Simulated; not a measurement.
# Cl4Be2, LDA: a self-consistent calculation at fixed positions

Program: an electronic-structure code (development build), plane waves with its own PAW datasets. The cell is a known structure type with other elements put in, then strained and with its atoms displaced. It was generated, and needn't be a real material.

## Input

Lengths are in Å, energies in eV and positions fractional. Keys for the starting density, mixing and convergence are left out.

```yaml
crystal:
  lattice:
    - [0.002176, -0.044813, 5.38887]
    - [5.366977, 0.045441, 0.002173]
    - [2.725074, 5.071313, -2.735362]
  atoms:
    - { symbol: Cl, position: [0.125996, 0.097413, 0.241023] }
    - { symbol: Cl, position: [0.885906, 0.900823, 0.757075] }
    - { symbol: Cl, position: [0.386523, 0.345151, 0.761391] }
    - { symbol: Cl, position: [0.606618, 0.660861, 0.240576] }
    - { symbol: Be, position: [0.249826, 0.002733, 0.006987] }
    - { symbol: Be, position: [0.743489, 0.988646, 0.993179] }
kpoints:
  mp_grid: { grid: [4, 4, 4], shift: [0.5, 0.0, 0.5] }
magnetization:
  spin_polarized: false
scf:
  occupations: { method: fermi_dirac }
  lower_state_search: "off"
hamiltonian:
  pseudopotentials: { kind: paw }
  xc: lda
basis:
  ecutwfc: 420
```

## Result

- Free energy: -4360.2129 eV per cell, -726.7022 eV per atom (its zero depends on the PAW datasets)
- Energy extrapolated to zero smearing: -4360.2129 eV per cell
- Valence electrons: 32
- k-points at the start of the run: 32
- Spin: not polarised

Electrons near each atom are the smooth valence density's integral over a sphere (radii in Å: Cl 1.28, Be 1.31). The spheres may overlap, only waves up to 11 Å⁻¹ are summed, and the values aren't ionic charges.

| Atom | Electrons |
|---|---|
| Cl 1 | 6.18 |
| Cl 2 | 6.18 |
| Cl 3 | 6.18 |
| Cl 4 | 6.20 |
| Be 5 | 2.03 |
| Be 6 | 1.87 |

Long-wave Fourier components of the smooth valence density, as its integral over the cell times exp(-iG·r), in electrons:

| h k l | d, Å | Re | Im |
|---|---|---|---|
| 0 0 1 | 5.025 | 3.55 | 0.00 |
| 1 0 -1 | 4.782 | 0.41 | -0.55 |
| 0 1 1 | 4.768 | 4.86 | -0.24 |
| 1 0 0 | 4.716 | -0.49 | -0.49 |
| 0 1 0 | 4.701 | 4.87 | 0.19 |
| 1 1 0 | 3.804 | 0.68 | -0.08 |
| 1 -1 -1 | 3.800 | -0.34 | -0.21 |
| 1 -1 -2 | 3.066 | -13.9 | 0.00 |
| 1 1 1 | 3.034 | -14.0 | 0.18 |
| 1 1 -1 | 3.033 | 13.9 | -0.23 |
| 1 -1 0 | 2.997 | 13.5 | -0.04 |
| 1 0 -2 | 2.867 | 0.24 | 0.32 |
| 0 1 2 | 2.864 | -0.82 | -0.21 |
| 1 0 1 | 2.824 | -0.46 | 0.18 |

This state isn't known to be the ground state.
